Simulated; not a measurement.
# Rh3Mn3DyAg, PBE +U: a self-consistent calculation at fixed positions

Program: an electronic-structure code (development build), plane waves with its own PAW datasets. The cell is a stack of two films. It was generated, and needn't be a real material.

## Input

Lengths are in Å, energies in eV and positions fractional. Keys for the starting density, mixing and convergence are left out.

```yaml
crystal:
  lattice:
    - [3.348615, 0.039262, 0.034305]
    - [-0.046705, -3.992522, 0.052655]
    - [0.114887, -0.148237, 11.472515]
  atoms:
    - { symbol: Rh, position: [0.05619, 0.035076, 0.097466], spin: 1.0 }
    - { symbol: Rh, position: [0.054571, 0.517132, 0.28365], spin: 1.0 }
    - { symbol: Rh, position: [0.063449, 0.99498, 0.479418], spin: 1.0 }
    - { symbol: Mn, position: [0.588979, 0.499751, 0.099258], spin: 4.5 }
    - { symbol: Mn, position: [0.451069, 0.014226, 0.310983], spin: 4.5 }
    - { symbol: Mn, position: [0.537533, 0.49776, 0.505156], spin: 4.5 }
    - { symbol: Dy, position: [0.786257, 0.784153, 0.84629], spin: 5.0 }
    - { symbol: Ag, position: [0.369094, 0.213053, 0.724452] }
kpoints:
  mp_grid: { grid: [5, 5, 2], shift: [0.5, 0.5, 0.0] }
magnetization:
  spin_polarized: true
scf:
  occupations: { method: cold, width: 0.2259 }
  lower_state_search: full
hamiltonian:
  pseudopotentials: { kind: paw }
  xc: pbe
  hubbard:
    projectors: all-electron-ortho-atomic
    sites:
      - { species: Dy, l: f, u_eff: 6.38 }
      - { species: Mn, l: d, u_eff: 4.92 }
      - { species: Rh, l: d, u_eff: 2.32 }
basis:
  ecutwfc: 420
```

## Result

- Free energy: -49090.0536 eV per cell, -6136.2567 eV per atom (its zero depends on the PAW datasets)
- Energy extrapolated to zero smearing: -49090.0580 eV per cell
- Valence electrons: 135
- k-points at the start of the run: 26
- Spin: collinear
- Total spin moment of the cell: about 0.9 μB

Electrons near each atom are the smooth valence density's integral over a sphere (radii in Å: Rh 1.40, Mn 1.40, Dy 1.40, Ag 1.40). The spheres may overlap, only waves up to 11 Å⁻¹ are summed, and the values aren't ionic charges. The spin moments are the program's own, from other spheres that don't overlap.

| Atom | Electrons | Spin moment, μB |
|---|---|---|
| Rh 1 | 16.30 | -0.06 |
| Rh 2 | 16.40 | 0.31 |
| Rh 3 | 16.43 | 0.11 |
| Mn 4 | 14.19 | -4.28 |
| Mn 5 | 14.48 | 4.08 |
| Mn 6 | 14.03 | -4.41 |
| Dy 7 | 17.72 | 5.08 |
| Ag 8 | 18.15 | 0.00 |

Long-wave Fourier components of the smooth valence density, as its integral over the cell times exp(-iG·r), in electrons:

| h k l | d, Å | Re | Im |
|---|---|---|---|
| 0 0 1 | 11.468 | -6.51 | -15.2 |
| 0 0 2 | 5.734 | -8.18 | 2.31 |
| 0 1 0 | 3.991 | 7.59 | -2.39 |
| 0 0 3 | 3.823 | -19.3 | -21.6 |
| 0 1 1 | 3.800 | 0.49 | 12.9 |
| 0 1 -1 | 3.738 | -2.01 | 2.67 |
| 1 0 0 | 3.347 | -3.66 | -4.54 |
| 0 1 2 | 3.317 | -19.0 | 14.6 |
| 0 1 -2 | 3.236 | 17.8 | -1.08 |
| 1 0 1 | 3.231 | -1.21 | 4.03 |
| 1 0 -1 | 3.196 | 13.2 | 24.0 |
| 1 0 2 | 2.917 | -2.24 | 13.2 |
| 0 0 4 | 2.867 | 11.0 | -27.3 |
| 1 0 -2 | 2.865 | 12.3 | 4.13 |

This state isn't known to be the ground state. An open f shell has many self-consistent states, and a run often ends in a higher one.
